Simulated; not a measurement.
# CuC2N2S2, r2SCAN: a self-consistent calculation at fixed positions

Program: an electronic-structure code (development build), plane waves with its own PAW datasets. The cell is strained, with displaced atoms. It was generated, and needn't be a real material.

## Input

Lengths are in Å, energies in eV and positions fractional. Keys for the starting density, mixing and convergence are left out.

```yaml
crystal:
  lattice:
    - [3.823703, -0.005354, -0.000657]
    - [1.614307, 5.073437, -0.007475]
    - [0.506461, 1.072371, 5.811475]
  atoms:
    - { symbol: Cu, position: [0.016982, 0.005877, 0.99274] }
    - { symbol: C, position: [0.207099, 0.516263, 0.781723] }
    - { symbol: C, position: [0.791387, 0.486635, 0.211253] }
    - { symbol: "N", position: [0.851463, 0.293089, 0.144074] }
    - { symbol: "N", position: [0.152593, 0.711216, 0.845536] }
    - { symbol: S, position: [0.3231, 0.221768, 0.715522] }
    - { symbol: S, position: [0.683782, 0.768092, 0.282356] }
kpoints:
  mp_grid: { grid: [5, 4, 3], shift: [0.5, 0.0, 0.5] }
magnetization:
  spin_polarized: false
scf:
  occupations: { method: fermi_dirac }
  lower_state_search: "off"
hamiltonian:
  pseudopotentials: { kind: paw }
  xc: r2scan
basis:
  ecutwfc: 500
```

## Result

- Free energy: -9713.5904 eV per cell, -1387.6558 eV per atom (its zero depends on the PAW datasets)
- Energy extrapolated to zero smearing: -9713.5440 eV per cell
- Valence electrons: 49
- k-points at the start of the run: 31
- Spin: not polarised

Electrons near each atom are the smooth valence density's integral over a sphere (radii in Å: Cu 1.40, C 1.06, N 1.02, S 1.32). The spheres may overlap, only waves up to 11 Å⁻¹ are summed, and the values aren't ionic charges.

| Atom | Electrons |
|---|---|
| Cu 1 | 19.13 |
| C 2 | 5.05 |
| C 3 | 5.14 |
| N 4 | 5.53 |
| N 5 | 5.52 |
| S 6 | 5.74 |
| S 7 | 5.81 |

Long-wave Fourier components of the smooth valence density, as the integral over the cell of the density times exp(-iG·r), in electrons:

| h k l | d, Å | Re | Im |
|---|---|---|---|
| 0 0 1 | 5.813 | 22.2 | 0.97 |
| 0 1 0 | 4.993 | 9.70 | -0.51 |
| 0 1 1 | 4.178 | 14.2 | 0.26 |
| 1 0 0 | 3.644 | 18.6 | -1.63 |
| 0 1 -1 | 3.489 | 12.9 | -1.65 |
| 1 1 0 | 3.464 | 13.0 | -2.40 |
| 1 1 1 | 3.196 | 7.82 | -1.55 |
| 1 0 1 | 3.126 | 31.5 | -0.71 |
| 1 0 -1 | 3.050 | 4.02 | -1.93 |
| 0 0 2 | 2.906 | 3.96 | 0.95 |
| 1 1 -1 | 2.796 | 26.1 | -3.12 |
| 0 1 2 | 2.735 | 9.74 | 0.50 |
| 1 -1 0 | 2.604 | 9.94 | -1.16 |
| 0 2 0 | 2.496 | 8.06 | -1.17 |

This state isn't known to be the ground state.
